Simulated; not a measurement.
# N6C4In2, revPBE: a self-consistent calculation at fixed positions

Program: an electronic-structure code (development build), plane waves with its own PAW datasets. The cell is a stack of two films. It was generated, and needn't be a real material.

## Input

Lengths are in Å, energies in eV and positions fractional. Keys for the starting density, mixing and convergence are left out.

```yaml
crystal:
  lattice:
    - [3.121991, -0.007637, -0.021521]
    - [0.012405, -5.104046, -0.028239]
    - [-0.057249, 0.046247, 8.365669]
  atoms:
    - { symbol: "N", position: [0.030762, 0.452258, 0.065281] }
    - { symbol: "N", position: [0.46676, 0.437981, 0.294145] }
    - { symbol: "N", position: [0.551332, 0.939837, 0.159638] }
    - { symbol: "N", position: [0.99213, 0.986774, 0.366176] }
    - { symbol: C, position: [0.971614, 0.869279, 0.065432] }
    - { symbol: C, position: [0.469651, 0.833371, 0.273976] }
    - { symbol: C, position: [0.538867, 0.341045, 0.132366] }
    - { symbol: C, position: [0.992671, 0.3532, 0.364542] }
    - { symbol: In, position: [0.004145, 0.194633, 0.809295] }
    - { symbol: In, position: [0.548132, 0.69641, 0.647198] }
    - { symbol: "N", position: [0.972098, 0.584076, 0.797047] }
    - { symbol: "N", position: [0.492799, 0.059278, 0.646024] }
kpoints:
  mp_grid: { grid: [6, 4, 2], shift: [0.5, 0.0, 0.5] }
magnetization:
  spin_polarized: false
scf:
  occupations: { method: fermi_dirac, width: 0.1389 }
  lower_state_search: "off"
hamiltonian:
  pseudopotentials: { kind: paw }
  xc: revpbe
basis:
  ecutwfc: 420
```

## Result

- Free energy: -14497.9934 eV per cell, -1208.1661 eV per atom (its zero depends on the PAW datasets)
- Energy extrapolated to zero smearing: -14497.8057 eV per cell
- Valence electrons: 72
- k-points at the start of the run: 24
- Spin: not polarised

Electrons near each atom are the smooth valence density's integral over a sphere (radii in Å: N 1.02, C 1.06, In 1.40). The spheres may overlap, only waves up to 11 Å⁻¹ are summed, and the values aren't ionic charges.

| Atom | Electrons |
|---|---|
| N 1 | 4.57 |
| N 2 | 4.99 |
| N 3 | 5.61 |
| N 4 | 4.47 |
| C 5 | 3.40 |
| C 6 | 4.68 |
| C 7 | 3.87 |
| C 8 | 3.42 |
| In 9 | 11.75 |
| In 10 | 12.15 |
| N 11 | 4.88 |
| N 12 | 4.85 |

Long-wave Fourier components of the smooth valence density, as its integral over the cell times exp(-iG·r), in electrons:

| h k l | d, Å | Re | Im |
|---|---|---|---|
| 0 0 1 | 8.365 | 0.91 | 4.56 |
| 0 1 0 | 5.104 | 0.81 | -0.43 |
| 0 1 -1 | 4.378 | -1.59 | -5.09 |
| 0 1 1 | 4.336 | -2.15 | -6.40 |
| 0 0 2 | 4.182 | -18.1 | -6.07 |
| 0 1 -2 | 3.252 | -11.8 | 2.04 |
| 0 1 2 | 3.218 | 10.6 | 1.21 |
| 1 0 0 | 3.122 | 0.65 | 3.03 |
| 1 0 -1 | 2.938 | 11.1 | -5.50 |
| 1 0 1 | 2.912 | 7.57 | 4.50 |
| 0 0 3 | 2.788 | 4.98 | -6.75 |
| 1 1 0 | 2.669 | -3.30 | -10.1 |
| 1 -1 0 | 2.658 | 1.83 | 11.0 |
| 1 1 -1 | 2.555 | -11.9 | 7.25 |

This state isn't known to be the ground state.
